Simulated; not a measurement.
# Tm2Hg2, r2SCAN: a self-consistent calculation at fixed positions

Program: an electronic-structure code (development build), plane waves with its own PAW datasets. The cell matches entry 1523867 of the Crystallography Open Database, at 0.987 times its volume per atom.

## Input

Lengths are in Å, energies in eV and positions fractional. Keys for the starting density, mixing and convergence are left out.

```yaml
crystal:
  lattice:
    - [3.61623742, 0.0, 3.61623742]
    - [0.0, 3.61623742, 0.0]
    - [3.61623742, 0.0, -3.61623742]
  atoms:
    - { symbol: Tm, position: [0.0, 0.5, 0.5], spin: 2.0 }
    - { symbol: Tm, position: [0.5, 0.5, 0.0], spin: 2.0 }
    - { symbol: Hg, position: [0.0, 0.0, 0.0] }
    - { symbol: Hg, position: [0.5, 0.0, 0.5] }
kpoints:
  mp_grid: { grid: [4, 5, 4], shift: [0.0, 0.0, 0.0] }
magnetization:
  spin_polarized: true
scf:
  occupations: { method: cold, width: 0.1095 }
hamiltonian:
  pseudopotentials: { kind: paw }
  xc: r2scan
basis:
  ecutwfc: 500
```

## Result

- Free energy: -53503.8382 eV per cell, -13375.9595 eV per atom (its zero depends on the PAW datasets)
- Energy extrapolated to zero smearing: -53503.8319 eV per cell
- Valence electrons: 86
- k-points at the start of the run: 42 (the crystal's symmetry wasn't imposed)
- Spin: collinear
- Total spin moment of the cell: about 3.0 μB

Electrons near each atom are the smooth valence density's integral over a sphere (radii in Å: Tm 1.40, Hg 1.40). The spheres may overlap, only waves up to 11 Å⁻¹ are summed, and the values aren't ionic charges. The spin moments are the program's own, from other spheres that don't overlap.

| Atom | Electrons | Spin moment, μB |
|---|---|---|
| Tm 1 | 20.77 | 1.48 |
| Tm 2 | 20.77 | 1.48 |
| Hg 3 | 18.87 | 0.00 |
| Hg 4 | 18.87 | 0.00 |

Long-wave Fourier components of the smooth valence density, as its integral over the cell times exp(-iG·r), in electrons:

| h k l | d, Å | Re | Im |
|---|---|---|---|
| 0 1 0 | 3.616 | -5.82 | 0.00 |
| 1 0 1 | 3.616 | -5.83 | 0.00 |
| 1 0 -1 | 3.616 | -5.83 | 0.00 |
| 0 0 2 | 2.557 | 49.8 | 0.00 |
| 1 1 1 | 2.557 | 49.8 | 0.00 |
| 1 1 -1 | 2.557 | 49.8 | 0.00 |
| 1 -1 1 | 2.557 | 49.8 | 0.00 |
| 1 -1 -1 | 2.557 | 49.8 | 0.00 |
| 2 0 0 | 2.557 | 49.8 | 0.00 |
| 0 1 2 | 2.088 | -8.01 | 0.00 |
| 0 1 -2 | 2.088 | -8.01 | 0.00 |
| 2 1 0 | 2.088 | -8.03 | 0.00 |
| 2 -1 0 | 2.088 | -7.99 | 0.00 |
| 1 -1 2 | 1.933 | -0.02 | 0.00 |

This state isn't known to be the ground state. An open f shell has many self-consistent states, and a run often ends in a higher one.
